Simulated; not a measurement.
# NdC, PBE: a self-consistent calculation at fixed positions

Program: an electronic-structure code (development build), plane waves with its own PAW datasets. The cell is a known structure type with other elements put in, at an estimated volume. It was generated, and needn't be a real material.

## Input

Lengths are in Å, energies in eV and positions fractional. Keys for the starting density, mixing and convergence are left out.

```yaml
crystal:
  lattice:
    - [0.0, 2.654434, 2.654434]
    - [2.654434, 0.0, 2.654434]
    - [2.654434, 2.654434, 0.0]
  atoms:
    - { symbol: Nd, position: [0.0, 0.0, 0.0] }
    - { symbol: C, position: [0.5, 0.5, 0.5] }
kpoints:
  mp_grid: { grid: [6, 6, 6], shift: [0.0, 0.0, 0.0] }
magnetization:
  spin_polarized: false
scf:
  occupations: { method: fermi_dirac }
  lower_state_search: "off"
hamiltonian:
  pseudopotentials: { kind: paw }
  xc: pbe
basis:
  ecutwfc: 420
```

## Result

- Free energy: -7580.3457 eV per cell, -3790.1729 eV per atom (its zero depends on the PAW datasets)
- Energy extrapolated to zero smearing: -7580.1090 eV per cell
- Valence electrons: 18
- k-points at the start of the run: 16
- Spin: not polarised

Electrons near each atom are the smooth valence density's integral over a sphere (radii in Å: Nd 1.40, C 1.06). The spheres may overlap, only waves up to 11 Å⁻¹ are summed, and the values aren't ionic charges.

| Atom | Electrons |
|---|---|
| Nd 1 | 11.51 |
| C 2 | 3.50 |

Long-wave Fourier components of the smooth valence density, as its integral over the cell times exp(-iG·r), in electrons:

| h k l | d, Å | Re | Im |
|---|---|---|---|
| 0 1 0 | 3.065 | 4.21 | 0.00 |
| 1 0 0 | 3.065 | 4.21 | 0.00 |
| 1 1 1 | 3.065 | 4.21 | 0.00 |
| 0 0 1 | 3.065 | 4.21 | 0.00 |
| 0 1 1 | 2.654 | 7.53 | 0.00 |
| 1 0 1 | 2.654 | 7.53 | 0.00 |
| 1 1 0 | 2.654 | 7.53 | 0.00 |
| 0 1 -1 | 1.877 | 3.50 | 0.00 |
| 1 0 -1 | 1.877 | 3.50 | 0.00 |
| 1 1 2 | 1.877 | 3.50 | 0.00 |
| 1 2 1 | 1.877 | 3.50 | 0.00 |
| 1 -1 0 | 1.877 | 3.50 | 0.00 |
| 2 1 1 | 1.877 | 3.50 | 0.00 |
| 0 2 1 | 1.601 | 0.92 | 0.00 |

This state isn't known to be the ground state.
